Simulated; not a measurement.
# Na2Mn2Cl6, PBE: a self-consistent calculation at fixed positions

Program: an electronic-structure code (development build), plane waves with its own PAW datasets. The cell matches entry 2107213 of the Crystallography Open Database, at 0.999 times its volume per atom.

## Input

Lengths are in Å, energies in eV and positions fractional. Keys for the starting density, mixing and convergence are left out.

```yaml
crystal:
  lattice:
    - [6.589704, 0.0, 0.0]
    - [-3.294852, 5.706858, 0.0]
    - [-3.294852, 1.902286, 6.207779]
  atoms:
    - { symbol: Na, position: [0.1449, 0.8551, 0.4347] }
    - { symbol: Na, position: [0.8551, 0.1449, 0.5653] }
    - { symbol: Mn, position: [0.3407, 0.6593, 0.0221] }
    - { symbol: Mn, position: [0.6593, 0.3407, 0.9779] }
    - { symbol: Cl, position: [0.449, 0.9328, 0.2331] }
    - { symbol: Cl, position: [0.0672, 0.2831, 0.2331] }
    - { symbol: Cl, position: [0.7169, 0.551, 0.2331] }
    - { symbol: Cl, position: [0.551, 0.0672, 0.7669] }
    - { symbol: Cl, position: [0.9328, 0.7169, 0.7669] }
    - { symbol: Cl, position: [0.2831, 0.449, 0.7669] }
kpoints:
  mp_grid: { grid: [4, 4, 3], shift: [0.0, 0.0, 0.0] }
magnetization:
  spin_polarized: false
scf:
  occupations: { method: fermi_dirac }
  lower_state_search: "off"
hamiltonian:
  pseudopotentials: { kind: paw }
  xc: pbe
basis:
  ecutwfc: 420
```

## Result

- Free energy: -17255.6697 eV per cell, -1725.5670 eV per atom (its zero depends on the PAW datasets)
- Energy extrapolated to zero smearing: -17255.4209 eV per cell
- Valence electrons: 90
- k-points at the start of the run: 26
- Spin: not polarised

Electrons near each atom are the smooth valence density's integral over a sphere (radii in Å: Na 1.40, Mn 1.40, Cl 1.28). The spheres may overlap, only waves up to 11 Å⁻¹ are summed, and the values aren't ionic charges.

| Atom | Electrons |
|---|---|
| Na 1 | 8.26 |
| Na 2 | 8.26 |
| Mn 3 | 14.01 |
| Mn 4 | 14.01 |
| Cl 5 | 6.20 |
| Cl 6 | 6.20 |
| Cl 7 | 6.20 |
| Cl 8 | 6.20 |
| Cl 9 | 6.20 |
| Cl 10 | 6.20 |

Long-wave Fourier components of the smooth valence density, as its integral over the cell times exp(-iG·r), in electrons:

| h k l | d, Å | Re | Im |
|---|---|---|---|
| 0 0 1 | 6.208 | 15.7 | 0.00 |
| 0 1 0 | 5.456 | -7.22 | 0.00 |
| 1 0 0 | 5.456 | -7.22 | 0.00 |
| 1 -1 -1 | 5.456 | -7.22 | 0.00 |
| 1 0 -1 | 4.866 | -17.4 | 0.00 |
| 1 -1 0 | 4.866 | -17.4 | 0.00 |
| 0 1 1 | 4.866 | -17.4 | 0.00 |
| 0 1 -1 | 3.608 | -25.2 | 0.00 |
| 1 0 1 | 3.608 | -25.2 | 0.00 |
| 1 -1 -2 | 3.608 | -25.2 | 0.00 |
| 1 1 0 | 3.295 | 24.1 | 0.00 |
| 1 -2 -1 | 3.295 | 24.1 | 0.00 |
| 2 -1 -1 | 3.295 | 24.1 | 0.00 |
| 1 0 -2 | 3.119 | -6.88 | 0.00 |

This state isn't known to be the ground state.
